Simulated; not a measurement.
# Os2O4, PBE +U: a self-consistent calculation at fixed positions

Program: an electronic-structure code (development build), plane waves with its own PAW datasets. The cell is a known structure type with other elements put in, at an estimated volume. It was generated, and needn't be a real material.

## Input

Lengths are in Å, energies in eV and positions fractional. Keys for the starting density, mixing and convergence are left out.

```yaml
crystal:
  lattice:
    - [4.71394875, 0.0, 0.0]
    - [0.0, 4.71394875, 0.0]
    - [0.0, 0.0, 3.09872212]
  atoms:
    - { symbol: Os, position: [0.0, 0.0, 0.0], spin: 2.0 }
    - { symbol: Os, position: [0.5, 0.5, 0.5], spin: -2.0 }
    - { symbol: O, position: [0.304, 0.304, 0.0] }
    - { symbol: O, position: [0.696, 0.696, 0.0] }
    - { symbol: O, position: [0.804, 0.196, 0.5] }
    - { symbol: O, position: [0.196, 0.804, 0.5] }
kpoints:
  mp_grid: { grid: [4, 4, 6], shift: [0.0, 0.0, 0.5] }
magnetization:
  spin_polarized: true
scf:
  occupations: { method: gaussian, width: 0.022 }
hamiltonian:
  pseudopotentials: { kind: paw }
  xc: pbe
  hubbard:
    sites: [{ species: Os, l: d, u_eff: 1.87 }]
    projectors: all-electron-ortho-atomic
basis:
  ecutwfc: 420
```

## Result

- Free energy: -25030.6188 eV per cell, -4171.7698 eV per atom (its zero depends on the PAW datasets)
- Energy extrapolated to zero smearing: -25030.6186 eV per cell
- Valence electrons: 56
- k-points at the start of the run: 21
- Spin: collinear
- Total spin moment of the cell: about 0.0 μB

Electrons near each atom are the smooth valence density's integral over a sphere (radii in Å: Os 1.40, O 0.95). The spheres may overlap, only waves up to 11 Å⁻¹ are summed, and the values aren't ionic charges. The spin moments are the program's own, from other spheres that don't overlap.

| Atom | Electrons | Spin moment, μB |
|---|---|---|
| Os 1 | 15.12 | 0.81 |
| Os 2 | 15.12 | -0.81 |
| O 3 | 5.74 | -0.03 |
| O 4 | 5.74 | -0.03 |
| O 5 | 5.74 | 0.03 |
| O 6 | 5.74 | 0.03 |

Long-wave Fourier components of the smooth valence density, as its integral over the cell times exp(-iG·r), in electrons:

| h k l | d, Å | Re | Im |
|---|---|---|---|
| 1 1 0 | 3.333 | 21.6 | 0.00 |
| 1 -1 0 | 3.333 | 21.6 | 0.00 |
| 0 1 1 | 2.589 | 9.91 | 0.00 |
| 0 1 -1 | 2.589 | 9.91 | 0.00 |
| 1 0 1 | 2.589 | 9.91 | 0.00 |
| 1 0 -1 | 2.589 | 9.91 | 0.00 |
| 0 2 0 | 2.357 | 2.22 | 0.00 |
| 2 0 0 | 2.357 | 2.22 | 0.00 |
| 1 1 1 | 2.269 | -12.3 | 0.00 |
| 1 1 -1 | 2.269 | -12.3 | 0.00 |
| 1 -1 1 | 2.269 | 12.3 | 0.00 |
| 1 -1 -1 | 2.269 | 12.3 | 0.00 |
| 1 2 0 | 2.108 | 7.79 | 0.00 |
| 1 -2 0 | 2.108 | -7.79 | 0.00 |

This state isn't known to be the ground state.
